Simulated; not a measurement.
# Pd2ThGe2, PBE: a self-consistent calculation at fixed positions

Program: an electronic-structure code (development build), plane waves with its own PAW datasets. The cell is a known structure type with other elements put in, at an estimated volume. It was generated, and needn't be a real material.

## Input

Lengths are in Å, energies in eV and positions fractional. Keys for the starting density, mixing and convergence are left out.

```yaml
crystal:
  lattice:
    - [0.0, 4.302075, 0.0]
    - [4.302075, 0.0, 0.0]
    - [2.151037, 2.151037, -5.094345]
  atoms:
    - { symbol: Pd, position: [0.75, 0.25, 0.5] }
    - { symbol: Pd, position: [0.25, 0.75, 0.5] }
    - { symbol: Th, position: [0.0, 0.0, 0.0] }
    - { symbol: Ge, position: [0.38, 0.38, 0.24] }
    - { symbol: Ge, position: [0.62, 0.62, 0.76] }
kpoints:
  mp_grid: { grid: [5, 5, 4], shift: [0.0, 0.0, 0.0] }
magnetization:
  spin_polarized: false
scf:
  occupations: { method: gaussian, width: 0.1932 }
  lower_state_search: "off"
hamiltonian:
  pseudopotentials: { kind: paw }
  xc: pbe
basis:
  ecutwfc: 420
```

## Result

- Free energy: -35773.3589 eV per cell, -7154.6718 eV per atom (its zero depends on the PAW datasets)
- Energy extrapolated to zero smearing: -35773.3357 eV per cell
- Valence electrons: 76
- k-points at the start of the run: 33
- Spin: not polarised

Electrons near each atom are the smooth valence density's integral over a sphere (radii in Å: Pd 1.40, Th 1.40, Ge 1.40). The spheres may overlap, only waves up to 11 Å⁻¹ are summed, and the values aren't ionic charges.

| Atom | Electrons |
|---|---|
| Pd 1 | 17.51 |
| Pd 2 | 17.51 |
| Th 3 | 8.45 |
| Ge 4 | 13.30 |
| Ge 5 | 13.30 |

Long-wave Fourier components of the smooth valence density, as its integral over the cell times exp(-iG·r), in electrons:

| h k l | d, Å | Re | Im |
|---|---|---|---|
| 0 0 1 | 5.094 | -21.4 | 0.00 |
| 0 1 0 | 3.963 | -10.2 | 0.00 |
| 0 1 1 | 3.963 | -10.2 | 0.00 |
| 1 0 0 | 3.963 | -10.2 | 0.00 |
| 1 0 1 | 3.963 | -10.2 | 0.00 |
| 1 1 1 | 3.042 | -0.28 | 0.00 |
| 1 -1 0 | 3.042 | -0.28 | 0.00 |
| 0 1 2 | 2.666 | 14.3 | 0.00 |
| 1 0 2 | 2.666 | 14.3 | 0.00 |
| 0 1 -1 | 2.666 | 14.3 | 0.00 |
| 1 0 -1 | 2.666 | 14.3 | 0.00 |
| 1 1 0 | 2.612 | 24.4 | 0.00 |
| 1 1 2 | 2.612 | 24.4 | 0.00 |
| 1 -1 1 | 2.612 | 24.4 | 0.00 |

This state isn't known to be the ground state.
